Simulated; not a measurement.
# NaRhRb2F6, a composed functional: a self-consistent calculation at fixed positions

Program: an electronic-structure code (development build), plane waves with its own PAW datasets. The cell is strained, with displaced atoms. It was generated, and needn't be a real material.

## Input

Lengths are in Å, energies in eV and positions fractional. Keys for the starting density, mixing and convergence are left out.

```yaml
crystal:
  lattice:
    - [0.003066, 4.181972, 4.342192]
    - [4.216115, 0.016953, 4.328305]
    - [4.237036, 4.189006, -0.003968]
  atoms:
    - { symbol: Na, position: [0.493472, 0.508435, 0.504903] }
    - { symbol: Rh, position: [0.999247, 0.998051, 0.994549] }
    - { symbol: Rb, position: [0.280449, 0.244971, 0.240271] }
    - { symbol: Rb, position: [0.748025, 0.740887, 0.765678] }
    - { symbol: F, position: [0.78345, 0.238088, 0.222834] }
    - { symbol: F, position: [0.242128, 0.753821, 0.229047] }
    - { symbol: F, position: [0.228797, 0.745365, 0.766024] }
    - { symbol: F, position: [0.742767, 0.237671, 0.766592] }
    - { symbol: F, position: [0.241784, 0.222866, 0.767995] }
    - { symbol: F, position: [0.770767, 0.761313, 0.231901] }
kpoints:
  mp_grid: { grid: [2, 2, 2], shift: [0, 0, 0] }
magnetization:
  spin_polarized: false
scf:
  occupations: { method: fermi_dirac, width: 0.0248 }
hamiltonian:
  pseudopotentials: { kind: paw }
  xc: { preset: r2scan0, exx: 0.079 }
basis:
  ecutwfc: 500
```

## Result

The hybrid ran on the mesh above. Its free energy and density were then corrected to a 4×4×4 mesh, by adding the change that an r2SCAN run showed between the two meshes.

- Free energy: -19325.9725 eV per cell, -1932.5972 eV per atom (its zero depends on the PAW datasets)
- Valence electrons: 86
- k-points at the start of the run: 8
- Spin: not polarised

Electrons near each atom are the smooth valence density's integral over a sphere (radii in Å: Na 1.40, Rh 1.40, Rb 1.40, F 0.96). The spheres may overlap, only waves up to 11 Å⁻¹ are summed, and the values aren't ionic charges.

| Atom | Electrons |
|---|---|
| Na 1 | 8.54 |
| Rh 2 | 16.40 |
| Rb 3 | 7.47 |
| Rb 4 | 7.47 |
| F 5 | 6.74 |
| F 6 | 6.74 |
| F 7 | 6.74 |
| F 8 | 6.74 |
| F 9 | 6.73 |
| F 10 | 6.73 |

Long-wave Fourier components of the smooth valence density, as its integral over the cell times exp(-iG·r), in electrons:

| h k l | d, Å | Re | Im |
|---|---|---|---|
| 0 0 1 | 4.914 | 11.8 | 0.80 |
| 1 1 1 | 4.908 | 8.46 | 1.11 |
| 1 0 0 | 4.902 | 8.15 | -0.27 |
| 0 1 0 | 4.881 | 8.36 | 0.68 |
| 1 1 0 | 4.337 | 21.6 | 1.65 |
| 0 1 1 | 4.225 | 21.4 | -0.27 |
| 1 0 1 | 4.177 | 21.4 | 0.53 |
| 1 0 -1 | 3.033 | 15.1 | 1.17 |
| 1 2 1 | 3.020 | 14.8 | -0.64 |
| 2 1 1 | 3.012 | 14.5 | -1.76 |
| 0 1 -1 | 3.005 | 14.8 | -0.34 |
| 1 1 2 | 2.979 | 14.6 | -2.18 |
| 1 -1 0 | 2.962 | 14.3 | -0.77 |
| 2 1 0 | 2.603 | 4.12 | -0.23 |

This state isn't known to be the ground state.
